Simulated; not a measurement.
# Ru4As8, a composed functional: a self-consistent calculation at fixed positions

Program: an electronic-structure code (development build), plane waves with its own PAW datasets. The cell is a known structure type with other elements put in, at an estimated volume. It was generated, and needn't be a real material.

## Input

Lengths are in Å, energies in eV and positions fractional. Keys for the starting density, mixing and convergence are left out.

```yaml
crystal:
  lattice:
    - [6.131463, 0.0, 0.0]
    - [0.0, 6.148476, 0.0]
    - [-2.456545, 0.0, 5.73239]
  atoms:
    - { symbol: Ru, position: [0.282, 0.0, 0.293] }
    - { symbol: Ru, position: [0.718, 0.5, 0.207] }
    - { symbol: Ru, position: [0.718, 0.0, 0.707] }
    - { symbol: Ru, position: [0.282, 0.5, 0.793] }
    - { symbol: As, position: [0.338, 0.366, 0.182] }
    - { symbol: As, position: [0.662, 0.866, 0.318] }
    - { symbol: As, position: [0.662, 0.634, 0.818] }
    - { symbol: As, position: [0.338, 0.134, 0.682] }
    - { symbol: As, position: [0.151, 0.625, 0.37] }
    - { symbol: As, position: [0.849, 0.125, 0.13] }
    - { symbol: As, position: [0.849, 0.375, 0.63] }
    - { symbol: As, position: [0.151, 0.875, 0.87] }
kpoints:
  mp_grid: { grid: [3, 3, 3], shift: [0.0, 0.0, 0.0] }
magnetization:
  spin_polarized: false
scf:
  occupations: { method: fermi_dirac }
  lower_state_search: "off"
hamiltonian:
  pseudopotentials: { kind: paw }
  xc:
    exchange: { pbe: { weight: 1.0, kappa: 1.108, mu: 0.1518 } }
    correlation: pbe
basis:
  ecutwfc: 420
```

## Result

- Free energy: -61916.8389 eV per cell, -5159.7366 eV per atom (its zero depends on the PAW datasets)
- Energy extrapolated to zero smearing: -61916.6724 eV per cell
- Valence electrons: 184
- k-points at the start of the run: 10
- Spin: not polarised

Electrons near each atom are the smooth valence density's integral over a sphere (radii in Å: Ru 1.40, As 1.40). The spheres may overlap, only waves up to 11 Å⁻¹ are summed, and the values aren't ionic charges.

| Atom | Electrons |
|---|---|
| Ru 1 | 15.38 |
| Ru 2 | 15.38 |
| Ru 3 | 15.38 |
| Ru 4 | 15.38 |
| As 5 | 14.28 |
| As 6 | 14.28 |
| As 7 | 14.28 |
| As 8 | 14.28 |
| As 9 | 14.09 |
| As 10 | 14.09 |
| As 11 | 14.09 |
| As 12 | 14.09 |

Long-wave Fourier components of the smooth valence density, as the integral over the cell of the density times exp(-iG·r), in electrons:

| h k l | d, Å | Re | Im |
|---|---|---|---|
| 1 0 0 | 5.636 | -7.95 | 0.00 |
| 0 1 1 | 4.193 | -3.13 | 0.00 |
| 0 1 -1 | 4.193 | -3.13 | 0.00 |
| 1 1 0 | 4.154 | -2.87 | 0.00 |
| 1 -1 0 | 4.154 | 2.87 | 0.00 |
| 1 1 -1 | 3.953 | 23.5 | 0.00 |
| 1 -1 -1 | 3.953 | 23.5 | 0.00 |
| 1 0 -2 | 3.094 | -7.48 | 0.00 |
| 0 2 0 | 3.074 | 34.8 | 0.00 |
| 1 1 1 | 2.978 | 20.0 | 0.00 |
| 1 -1 1 | 2.978 | 20.0 | 0.00 |
| 0 0 2 | 2.866 | -59.7 | 0.00 |
| 2 0 0 | 2.818 | -63.0 | 0.00 |
| 1 1 -2 | 2.764 | 18.7 | 0.00 |

This state isn't known to be the ground state.
